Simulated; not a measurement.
# Si12C11, r2SCAN: a self-consistent calculation at fixed positions

Program: an electronic-structure code (development build), plane waves with its own PAW datasets. The cell is a crystal's, with a point defect. It was generated, and needn't be a real material.

## Input

Lengths are in Å, energies in eV and positions fractional. Keys for the starting density, mixing and convergence are left out.

```yaml
crystal:
  lattice:
    - [0.0, 4.40855108, 4.40855108]
    - [4.40855108, 0.0, 4.40855108]
    - [6.61282662, 6.61282662, 0.0]
  atoms:
    - { symbol: Si, position: [0.0, 0.0, 0.0] }
    - { symbol: Si, position: [0.0, 0.0, 0.333333333] }
    - { symbol: Si, position: [0.0, 0.0, 0.666666667] }
    - { symbol: Si, position: [0.0, 0.5, 0.0] }
    - { symbol: Si, position: [0.0, 0.5, 0.333333333] }
    - { symbol: Si, position: [0.0, 0.5, 0.666666667], spin: 0.25 }
    - { symbol: Si, position: [0.5, 0.0, 0.0] }
    - { symbol: Si, position: [0.5, 0.0, 0.333333333] }
    - { symbol: Si, position: [0.5, 0.0, 0.666666667], spin: 0.25 }
    - { symbol: Si, position: [0.5, 0.5, 0.0], spin: 0.25 }
    - { symbol: Si, position: [0.5, 0.5, 0.333333333] }
    - { symbol: Si, position: [0.5, 0.5, 0.666666667], spin: 0.25 }
    - { symbol: C, position: [0.125, 0.125, 0.083333333] }
    - { symbol: C, position: [0.125, 0.125, 0.416666667] }
    - { symbol: C, position: [0.125, 0.125, 0.75] }
    - { symbol: C, position: [0.125, 0.625, 0.083333333] }
    - { symbol: C, position: [0.125, 0.625, 0.416666667] }
    - { symbol: C, position: [0.125, 0.625, 0.75] }
    - { symbol: C, position: [0.625, 0.125, 0.083333333] }
    - { symbol: C, position: [0.625, 0.125, 0.416666667] }
    - { symbol: C, position: [0.625, 0.125, 0.75] }
    - { symbol: C, position: [0.625, 0.625, 0.083333333] }
    - { symbol: C, position: [0.625, 0.625, 0.416666667] }
kpoints:
  mp_grid: { grid: [4, 4, 3], shift: [0.0, 0.0, 0.5] }
magnetization:
  spin_polarized: true
scf:
  occupations: { method: fermi_dirac }
hamiltonian:
  pseudopotentials: { kind: paw }
  xc: r2scan
basis:
  ecutwfc: 500
total_charge: 3
```

## Result

- Free energy: -10467.4571 eV per cell, -455.1068 eV per atom (its zero depends on the PAW datasets)
- Energy extrapolated to zero smearing: -10467.3874 eV per cell
- Valence electrons: 89
- k-points at the start of the run: 17
- Spin: collinear, with every site's spin moment under 0.01 μB

Electrons near each atom are the smooth valence density's integral over a sphere (radii in Å: Si 1.40, C 1.06). The spheres may overlap, only waves up to 11 Å⁻¹ are summed, and the values aren't ionic charges.

| Atom | Electrons |
|---|---|
| Si 1 | 4.25 |
| Si 2 | 4.25 |
| Si 3 | 4.26 |
| Si 4 | 4.25 |
| Si 5 | 4.24 |
| Si 6 | 3.79 |
| Si 7 | 4.25 |
| Si 8 | 4.24 |
| Si 9 | 3.79 |
| Si 10 | 3.80 |
| Si 11 | 4.21 |
| Si 12 | 3.78 |
| C 13 | 4.13 |
| C 14 | 4.13 |
| C 15 | 4.12 |
| C 16 | 4.12 |
| C 17 | 4.12 |
| C 18 | 4.12 |
| C 19 | 4.12 |
| C 20 | 4.12 |
| C 21 | 4.12 |
| C 22 | 4.12 |
| C 23 | 4.12 |

Long-wave Fourier components of the smooth valence density, as its integral over the cell times exp(-iG·r), in electrons:

| h k l | d, Å | Re | Im |
|---|---|---|---|
| 0 0 1 | 7.636 | 0.01 | -3.86 |
| 1 1 1 | 5.399 | -3.60 | 0.02 |
| 0 1 1 | 5.091 | 2.47 | 2.48 |
| 1 0 1 | 5.091 | 2.47 | 2.48 |
| 0 1 0 | 5.091 | 2.58 | -2.53 |
| 1 0 0 | 5.091 | 2.58 | -2.53 |
| 1 1 2 | 4.409 | -0.04 | -3.38 |
| 1 1 0 | 4.409 | 0.00 | 3.33 |
| 0 0 2 | 3.818 | 3.23 | 0.06 |
| 0 1 2 | 3.704 | -2.15 | 2.14 |
| 1 0 2 | 3.704 | -2.15 | 2.14 |
| 0 1 -1 | 3.704 | -2.11 | -2.14 |
| 1 0 -1 | 3.704 | -2.11 | -2.14 |
| 1 1 3 | 3.117 | 2.58 | 0.00 |

This state isn't known to be the ground state.
